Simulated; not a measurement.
# CeB6, PBE +U: a self-consistent calculation at fixed positions

Program: an electronic-structure code (development build), plane waves with its own PAW datasets. The cell matches entry 2104216 of the Crystallography Open Database, at 1.001 times its volume per atom.

## Input

Lengths are in Å, energies in eV and positions fractional. Keys for the starting density, mixing and convergence are left out.

```yaml
crystal:
  lattice:
    - [4.15025591, 0.0, 0.0]
    - [0.0, 4.15025591, 0.0]
    - [0.0, 0.0, 4.15025591]
  atoms:
    - { symbol: Ce, position: [0.5, 0.5, 0.5] }
    - { symbol: B, position: [0.0, 0.0, 0.3019] }
    - { symbol: B, position: [0.0, 0.0, 0.6981] }
    - { symbol: B, position: [0.3019, 0.0, 0.0] }
    - { symbol: B, position: [0.6981, 0.0, 0.0] }
    - { symbol: B, position: [0.0, 0.3019, 0.0] }
    - { symbol: B, position: [0.0, 0.6981, 0.0] }
kpoints:
  mp_grid: { grid: [4, 4, 4], shift: [0.5, 0.5, 0.5] }
magnetization:
  spin_polarized: true
scf:
  occupations: { method: methfessel_paxton, width: 0.0444 }
hamiltonian:
  pseudopotentials: { kind: paw }
  xc: pbe
  hubbard:
    projectors: all-electron-ortho-atomic
    sites: [{ species: Ce, l: f, u_eff: 6.64 }]
basis:
  ecutwfc: 420
```

## Result

- Free energy: -7513.7888 eV per cell, -1073.3984 eV per atom (its zero depends on the PAW datasets)
- Energy extrapolated to zero smearing: -7513.7888 eV per cell
- Valence electrons: 30
- k-points at the start of the run: 32 (the crystal's symmetry wasn't imposed)
- Spin: collinear
- Total spin moment of the cell: about 1.2 μB

Electrons near each atom are the smooth valence density's integral over a sphere (radii in Å: Ce 1.40, B 1.15). The spheres may overlap, only waves up to 11 Å⁻¹ are summed, and the values aren't ionic charges. The spin moments are the program's own, from other spheres that don't overlap.

| Atom | Electrons | Spin moment, μB |
|---|---|---|
| Ce 1 | 9.25 | 1.05 |
| B 2 | 3.57 | 0.01 |
| B 3 | 3.57 | 0.01 |
| B 4 | 3.57 | 0.01 |
| B 5 | 3.57 | 0.01 |
| B 6 | 3.57 | 0.01 |
| B 7 | 3.57 | 0.01 |

Eigenvalues of the Hubbard occupation matrices (spin up; spin down):

- Ce 1 4f: 0.01 0.01 0.01 0.01 0.01 0.01 0.99; 0.00 0.00 0.00 0.01 0.01 0.01 0.01

Long-wave Fourier components of the smooth valence density, as its integral over the cell times exp(-iG·r), in electrons:

| h k l | d, Å | Re | Im |
|---|---|---|---|
| 0 0 1 | 4.150 | -0.09 | 0.00 |
| 0 1 0 | 4.150 | -0.09 | 0.00 |
| 1 0 0 | 4.150 | -0.09 | 0.00 |
| 0 1 1 | 2.935 | 5.32 | 0.00 |
| 0 1 -1 | 2.935 | 5.32 | 0.00 |
| 1 0 1 | 2.935 | 5.32 | 0.00 |
| 1 0 -1 | 2.935 | 5.32 | 0.00 |
| 1 1 0 | 2.935 | 5.32 | 0.00 |
| 1 -1 0 | 2.935 | 5.32 | 0.00 |
| 1 1 1 | 2.396 | -4.74 | 0.00 |
| 1 1 -1 | 2.396 | -4.72 | 0.00 |
| 1 -1 1 | 2.396 | -4.72 | 0.00 |
| 1 -1 -1 | 2.396 | -4.72 | 0.00 |
| 0 0 2 | 2.075 | 3.35 | 0.00 |

This state isn't known to be the ground state. An open f shell has many self-consistent states, and a run often ends in a higher one.
